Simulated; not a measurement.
# Si4Cu4Hg4, r2SCAN: a self-consistent calculation at fixed positions

Program: an electronic-structure code (development build), plane waves with its own PAW datasets. The cell is a known structure type with other elements put in, at an estimated volume. It was generated, and needn't be a real material.

## Input

Lengths are in Å, energies in eV and positions fractional. Keys for the starting density, mixing and convergence are left out.

```yaml
crystal:
  lattice:
    - [6.74434836, 0.0, 0.0]
    - [0.0, 3.96969493, 0.0]
    - [0.0, 0.0, 7.73173965]
  atoms:
    - { symbol: Si, position: [0.7788, 0.25, 0.6345] }
    - { symbol: Si, position: [0.7212, 0.75, 0.1345] }
    - { symbol: Si, position: [0.2788, 0.25, 0.8655] }
    - { symbol: Si, position: [0.2212, 0.75, 0.3655] }
    - { symbol: Cu, position: [0.0263, 0.25, 0.1728] }
    - { symbol: Cu, position: [0.4737, 0.75, 0.6728] }
    - { symbol: Cu, position: [0.5263, 0.25, 0.3272] }
    - { symbol: Cu, position: [0.9737, 0.75, 0.8272] }
    - { symbol: Hg, position: [0.1473, 0.25, 0.5659] }
    - { symbol: Hg, position: [0.3527, 0.75, 0.0659] }
    - { symbol: Hg, position: [0.6473, 0.25, 0.9341] }
    - { symbol: Hg, position: [0.8527, 0.75, 0.4341] }
kpoints:
  mp_grid: { grid: [3, 5, 3], shift: [0.5, 0.5, 0.5] }
magnetization:
  spin_polarized: false
scf:
  occupations: { method: fermi_dirac }
  lower_state_search: "off"
hamiltonian:
  pseudopotentials: { kind: paw }
  xc: r2scan
basis:
  ecutwfc: 500
```

## Result

- Free energy: -84383.7677 eV per cell, -7031.9806 eV per atom (its zero depends on the PAW datasets)
- Energy extrapolated to zero smearing: -84383.6842 eV per cell
- Valence electrons: 172
- k-points at the start of the run: 12
- Spin: not polarised

Electrons near each atom are the smooth valence density's integral over a sphere (radii in Å: Si 1.40, Cu 1.40, Hg 1.40). The spheres may overlap, only waves up to 11 Å⁻¹ are summed, and the values aren't ionic charges.

| Atom | Electrons |
|---|---|
| Si 1 | 3.36 |
| Si 2 | 3.36 |
| Si 3 | 3.36 |
| Si 4 | 3.36 |
| Cu 5 | 18.20 |
| Cu 6 | 18.20 |
| Cu 7 | 18.20 |
| Cu 8 | 18.20 |
| Hg 9 | 18.89 |
| Hg 10 | 18.89 |
| Hg 11 | 18.89 |
| Hg 12 | 18.89 |

Long-wave Fourier components of the smooth valence density, as its integral over the cell times exp(-iG·r), in electrons:

| h k l | d, Å | Re | Im |
|---|---|---|---|
| 1 0 1 | 5.082 | -6.43 | 0.00 |
| 1 0 -1 | 5.082 | -6.43 | 0.00 |
| 0 0 2 | 3.866 | 3.06 | 0.00 |
| 0 1 1 | 3.531 | -27.7 | 0.00 |
| 0 1 -1 | 3.531 | 27.7 | 0.00 |
| 2 0 0 | 3.372 | 37.5 | 0.00 |
| 1 0 2 | 3.354 | -34.9 | 0.00 |
| 1 0 -2 | 3.354 | 34.9 | 0.00 |
| 1 1 1 | 3.128 | 30.1 | 0.00 |
| 1 1 -1 | 3.128 | 30.1 | 0.00 |
| 1 -1 1 | 3.128 | -30.1 | 0.00 |
| 1 -1 -1 | 3.128 | -30.1 | 0.00 |
| 2 0 1 | 3.091 | 1.58 | 0.00 |
| 2 0 -1 | 3.091 | -1.58 | 0.00 |

This state isn't known to be the ground state.
